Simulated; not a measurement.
# Zr3Sn, a composed functional: a self-consistent calculation at fixed positions

Program: an electronic-structure code (development build), plane waves with its own PAW datasets. The cell is a known structure type with other elements put in, then strained and with its atoms displaced. It was generated, and needn't be a real material.

## Input

Lengths are in Å, energies in eV and positions fractional. Keys for the starting density, mixing and convergence are left out.

```yaml
crystal:
  lattice:
    - [4.252244, 0.088041, 0.009304]
    - [0.088041, 4.412261, 0.044701]
    - [0.009304, 0.044701, 4.266294]
  atoms:
    - { symbol: Zr, position: [0.994551, 0.50316, 0.485641] }
    - { symbol: Zr, position: [0.491229, 0.996779, 0.502167] }
    - { symbol: Zr, position: [0.498455, 0.485035, 0.006667] }
    - { symbol: Sn, position: [0.982619, 0.008365, 0.003434] }
kpoints:
  mp_grid: { grid: [4, 4, 4], shift: [0.0, 0.0, 0.0] }
magnetization:
  spin_polarized: false
scf:
  occupations: { method: fermi_dirac }
  lower_state_search: "off"
hamiltonian:
  pseudopotentials: { kind: paw }
  xc: { exchange: r2scan, correlation: pbe }
basis:
  ecutwfc: 500
```

## Result

- Free energy: -18622.9053 eV per cell, -4655.7263 eV per atom (its zero depends on the PAW datasets)
- Energy extrapolated to zero smearing: -18622.8551 eV per cell
- Valence electrons: 50
- k-points at the start of the run: 36
- Spin: not polarised

Electrons near each atom are the smooth valence density's integral over a sphere (radii in Å: Zr 1.40, Sn 1.40). The spheres may overlap, only waves up to 11 Å⁻¹ are summed, and the values aren't ionic charges.

| Atom | Electrons |
|---|---|
| Zr 1 | 10.25 |
| Zr 2 | 10.23 |
| Zr 3 | 10.25 |
| Sn 4 | 12.62 |

Long-wave Fourier components of the smooth valence density, as its integral over the cell times exp(-iG·r), in electrons:

| h k l | d, Å | Re | Im |
|---|---|---|---|
| 0 1 0 | 4.409 | 2.15 | -1.03 |
| 0 0 1 | 4.266 | 2.17 | -1.23 |
| 1 0 0 | 4.250 | 2.09 | 0.90 |
| 1 1 0 | 3.124 | 2.35 | 0.58 |
| 0 1 1 | 3.098 | 2.34 | -0.55 |
| 0 1 -1 | 3.035 | 2.38 | -1.94 |
| 1 0 1 | 3.016 | 2.38 | 0.43 |
| 1 0 -1 | 3.005 | 2.30 | 1.50 |
| 1 -1 0 | 2.999 | 2.23 | 0.29 |
| 1 1 1 | 2.541 | 21.2 | 1.33 |
| 1 1 -1 | 2.500 | 20.6 | 1.26 |
| 1 -1 -1 | 2.467 | 20.2 | 1.09 |
| 1 -1 1 | 2.441 | 19.8 | 1.10 |
| 0 2 0 | 2.204 | 17.1 | 0.09 |

This state isn't known to be the ground state.
